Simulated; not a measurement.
# Sn6Gd2, PBE: a self-consistent calculation at fixed positions

Program: an electronic-structure code (development build), plane waves with its own PAW datasets. The cell matches entry 1523859 of the Crystallography Open Database, at 1.020 times its volume per atom.

## Input

Lengths are in Å, energies in eV and positions fractional. Keys for the starting density, mixing and convergence are left out.

```yaml
crystal:
  lattice:
    - [9.40194067, 0.0, 0.0]
    - [0.0, 4.70097033, 0.0]
    - [0.0, 0.0, 4.70097033]
  atoms:
    - { symbol: Sn, position: [0.0, 0.5, 0.5] }
    - { symbol: Sn, position: [0.5, 0.5, 0.5] }
    - { symbol: Sn, position: [0.25, 0.0, 0.5] }
    - { symbol: Sn, position: [0.75, 0.0, 0.5] }
    - { symbol: Sn, position: [0.25, 0.5, 0.0] }
    - { symbol: Sn, position: [0.75, 0.5, 0.0] }
    - { symbol: Gd, position: [0.0, 0.0, 0.0], spin: 7.0 }
    - { symbol: Gd, position: [0.5, 0.0, 0.0], spin: -7.0 }
kpoints:
  mp_grid: { grid: [2, 4, 4], shift: [0.5, 0.0, 0.0] }
magnetization:
  spin_polarized: true
scf:
  occupations: { method: fermi_dirac }
hamiltonian:
  pseudopotentials: { kind: paw }
  xc: pbe
basis:
  ecutwfc: 420
```

## Result

- Free energy: -54813.5986 eV per cell, -6851.6998 eV per atom (its zero depends on the PAW datasets)
- Energy extrapolated to zero smearing: -54813.4952 eV per cell
- Valence electrons: 120
- k-points at the start of the run: 6
- Spin: collinear
- Total spin moment of the cell: about 0.0 μB

Electrons near each atom are the smooth valence density's integral over a sphere (radii in Å: Sn 1.40, Gd 1.40). The spheres may overlap, only waves up to 11 Å⁻¹ are summed, and the values aren't ionic charges. The spin moments are the program's own, from other spheres that don't overlap.

| Atom | Electrons | Spin moment, μB |
|---|---|---|
| Sn 1 | 12.23 | -0.03 |
| Sn 2 | 12.23 | 0.03 |
| Sn 3 | 12.22 | 0.00 |
| Sn 4 | 12.22 | 0.00 |
| Sn 5 | 12.22 | 0.00 |
| Sn 6 | 12.22 | 0.00 |
| Gd 7 | 15.74 | 6.90 |
| Gd 8 | 15.74 | -6.90 |

Long-wave Fourier components of the smooth valence density, as its integral over the cell times exp(-iG·r), in electrons:

| h k l | d, Å | Re | Im |
|---|---|---|---|
| 2 0 0 | 4.701 | 6.04 | 0.00 |
| 0 0 1 | 4.701 | 6.02 | 0.00 |
| 0 1 0 | 4.701 | 6.02 | 0.00 |
| 2 0 1 | 3.324 | 4.75 | 0.00 |
| 2 0 -1 | 3.324 | 4.75 | 0.00 |
| 2 1 0 | 3.324 | 4.75 | 0.00 |
| 2 -1 0 | 3.324 | 4.75 | 0.00 |
| 0 1 1 | 3.324 | 4.78 | 0.00 |
| 0 1 -1 | 3.324 | 4.78 | 0.00 |
| 2 1 1 | 2.714 | 63.4 | 0.00 |
| 2 1 -1 | 2.714 | 63.4 | 0.00 |
| 2 -1 1 | 2.714 | 63.4 | 0.00 |
| 2 -1 -1 | 2.714 | 63.4 | 0.00 |
| 4 0 0 | 2.350 | 54.4 | 0.00 |

This state isn't known to be the ground state.
